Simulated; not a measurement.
# O2N4H8C2Co4Te4, a composed functional: a self-consistent calculation at fixed positions

Program: an electronic-structure code (development build), plane waves with its own PAW datasets. The cell is a stack of two films. It was generated, and needn't be a real material.

## Input

Lengths are in Å, energies in eV and positions fractional. Keys for the starting density, mixing and convergence are left out.

```yaml
crystal:
  lattice:
    - [5.585763, -0.057924, -0.030251]
    - [0.045394, -4.343378, 0.020185]
    - [-0.071843, -0.06117, 12.894031]
  atoms:
    - { symbol: O, position: [0.890513, 0.107196, 0.383956] }
    - { symbol: O, position: [0.393038, 0.905335, 0.151264] }
    - { symbol: "N", position: [0.036755, 0.704439, 0.457565] }
    - { symbol: "N", position: [0.566647, 0.321146, 0.073524] }
    - { symbol: "N", position: [0.770393, 0.700333, 0.315296] }
    - { symbol: "N", position: [0.246522, 0.322192, 0.225978] }
    - { symbol: H, position: [0.136168, 0.786749, 0.025197] }
    - { symbol: H, position: [0.654451, 0.214372, 0.029503] }
    - { symbol: H, position: [0.649948, 0.776723, 0.262546] }
    - { symbol: H, position: [0.119691, 0.226699, 0.268926] }
    - { symbol: H, position: [0.052127, 0.448645, 0.456645] }
    - { symbol: H, position: [0.555254, 0.544702, 0.075703] }
    - { symbol: H, position: [0.754283, 0.494045, 0.313946] }
    - { symbol: H, position: [0.260881, 0.540543, 0.212336] }
    - { symbol: C, position: [0.908121, 0.858728, 0.38147] }
    - { symbol: C, position: [0.403131, 0.189488, 0.149559] }
    - { symbol: Co, position: [0.103037, 0.706765, 0.620522] }
    - { symbol: Co, position: [0.12202, 0.180691, 0.851192] }
    - { symbol: Co, position: [0.627618, 0.715894, 0.616716] }
    - { symbol: Co, position: [0.61915, 0.229652, 0.843801] }
    - { symbol: Te, position: [0.36332, 0.210903, 0.6868] }
    - { symbol: Te, position: [0.363529, 0.72703, 0.931856] }
    - { symbol: Te, position: [0.875252, 0.213799, 0.536103] }
    - { symbol: Te, position: [0.870784, 0.706437, 0.773087] }
kpoints:
  mp_grid: { grid: [3, 4, 2], shift: [0.5, 0.5, 0.0] }
magnetization:
  spin_polarized: false
scf:
  occupations: { method: gaussian, width: 0.0307 }
  lower_state_search: "off"
hamiltonian:
  pseudopotentials: { kind: paw }
  xc: { exchange: r2scan, correlation: pbe }
basis:
  ecutwfc: 500
```

## Result

- Free energy: -51797.2559 eV per cell, -2158.2190 eV per atom (its zero depends on the PAW datasets)
- Energy extrapolated to zero smearing: -51797.2514 eV per cell
- Valence electrons: 180
- k-points at the start of the run: 12
- Spin: not polarised

Electrons near each atom are the smooth valence density's integral over a sphere (radii in Å: O 0.95, N 1.02, H 0.66, C 1.06, Co 1.39, Te 1.40). The spheres may overlap, only waves up to 11 Å⁻¹ are summed, and the values aren't ionic charges.

| Atom | Electrons |
|---|---|
| O 1 | 6.46 |
| O 2 | 6.06 |
| N 3 | 5.36 |
| N 4 | 5.66 |
| N 5 | 5.81 |
| N 6 | 5.57 |
| H 7 | 0.62 |
| H 8 | 1.24 |
| H 9 | 0.98 |
| H 10 | 0.96 |
| H 11 | 0.91 |
| H 12 | 1.06 |
| H 13 | 1.21 |
| H 14 | 1.06 |
| C 15 | 6.49 |
| C 16 | 5.18 |
| Co 17 | 16.77 |
| Co 18 | 16.51 |
| Co 19 | 16.54 |
| Co 20 | 16.50 |
| Te 21 | 14.20 |
| Te 22 | 14.18 |
| Te 23 | 14.32 |
| Te 24 | 14.27 |

Long-wave Fourier components of the smooth valence density, as its integral over the cell times exp(-iG·r), in electrons:

| h k l | d, Å | Re | Im |
|---|---|---|---|
| 0 0 1 | 12.893 | -11.7 | 57.3 |
| 0 0 2 | 6.447 | -12.6 | -2.55 |
| 1 0 0 | 5.585 | 3.61 | 1.23 |
| 1 0 -1 | 5.146 | -31.2 | -22.7 |
| 1 0 1 | 5.104 | -30.8 | -19.7 |
| 0 1 0 | 4.343 | 4.41 | 0.89 |
| 0 0 3 | 4.298 | -11.3 | 23.5 |
| 1 0 -2 | 4.244 | 12.7 | -12.9 |
| 1 0 2 | 4.198 | -4.20 | 18.3 |
| 0 1 1 | 4.127 | 2.85 | -17.6 |
| 0 1 -1 | 4.104 | 3.44 | -14.8 |
| 0 1 2 | 3.618 | 20.1 | 17.0 |
| 0 1 -2 | 3.586 | -22.3 | -2.38 |
| 1 1 0 | 3.463 | -2.88 | 3.85 |

This state isn't known to be the ground state.
